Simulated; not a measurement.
# ZrOs, a composed functional: a self-consistent calculation at fixed positions

Program: an electronic-structure code (development build), plane waves with its own PAW datasets. The cell matches entry 1523503 of the Crystallography Open Database, at 1.013 times its volume per atom.

## Input

Lengths are in Å, energies in eV and positions fractional. Keys for the starting density, mixing and convergence are left out.

```yaml
crystal:
  lattice:
    - [3.277295, 0.0, 0.0]
    - [0.0, 3.277295, 0.0]
    - [0.0, 0.0, 3.277295]
  atoms:
    - { symbol: Zr, position: [0.5, 0.5, 0.5] }
    - { symbol: Os, position: [0.0, 0.0, 0.0] }
kpoints:
  mp_grid: { grid: [6, 6, 6], shift: [0.0, 0.0, 0.0] }
magnetization:
  spin_polarized: false
scf:
  occupations: { method: gaussian, width: 0.1427 }
  lower_state_search: "off"
hamiltonian:
  pseudopotentials: { kind: paw }
  xc: { exchange: r2scan, correlation: pbe }
basis:
  ecutwfc: 500
```

## Result

- Free energy: -15591.2070 eV per cell, -7795.6035 eV per atom (its zero depends on the PAW datasets)
- Energy extrapolated to zero smearing: -15591.2045 eV per cell
- Valence electrons: 28
- k-points at the start of the run: 20
- Spin: not polarised

Electrons near each atom are the smooth valence density's integral over a sphere (radii in Å: Zr 1.40, Os 1.40). The spheres may overlap, only waves up to 11 Å⁻¹ are summed, and the values aren't ionic charges.

| Atom | Electrons |
|---|---|
| Zr 1 | 10.18 |
| Os 2 | 14.89 |

Long-wave Fourier components of the smooth valence density, as its integral over the cell times exp(-iG·r), in electrons:

| h k l | d, Å | Re | Im |
|---|---|---|---|
| 0 0 1 | 3.277 | 3.42 | 0.00 |
| 0 1 0 | 3.277 | 3.42 | 0.00 |
| 1 0 0 | 3.277 | 3.42 | 0.00 |
| 0 1 1 | 2.317 | 10.6 | 0.00 |
| 0 1 -1 | 2.317 | 10.6 | 0.00 |
| 1 0 1 | 2.317 | 10.6 | 0.00 |
| 1 0 -1 | 2.317 | 10.6 | 0.00 |
| 1 1 0 | 2.317 | 10.6 | 0.00 |
| 1 -1 0 | 2.317 | 10.6 | 0.00 |
| 1 1 1 | 1.892 | 1.70 | 0.00 |
| 1 1 -1 | 1.892 | 1.70 | 0.00 |
| 1 -1 1 | 1.892 | 1.70 | 0.00 |
| 1 -1 -1 | 1.892 | 1.70 | 0.00 |
| 0 0 2 | 1.639 | 5.12 | 0.00 |

This state isn't known to be the ground state.
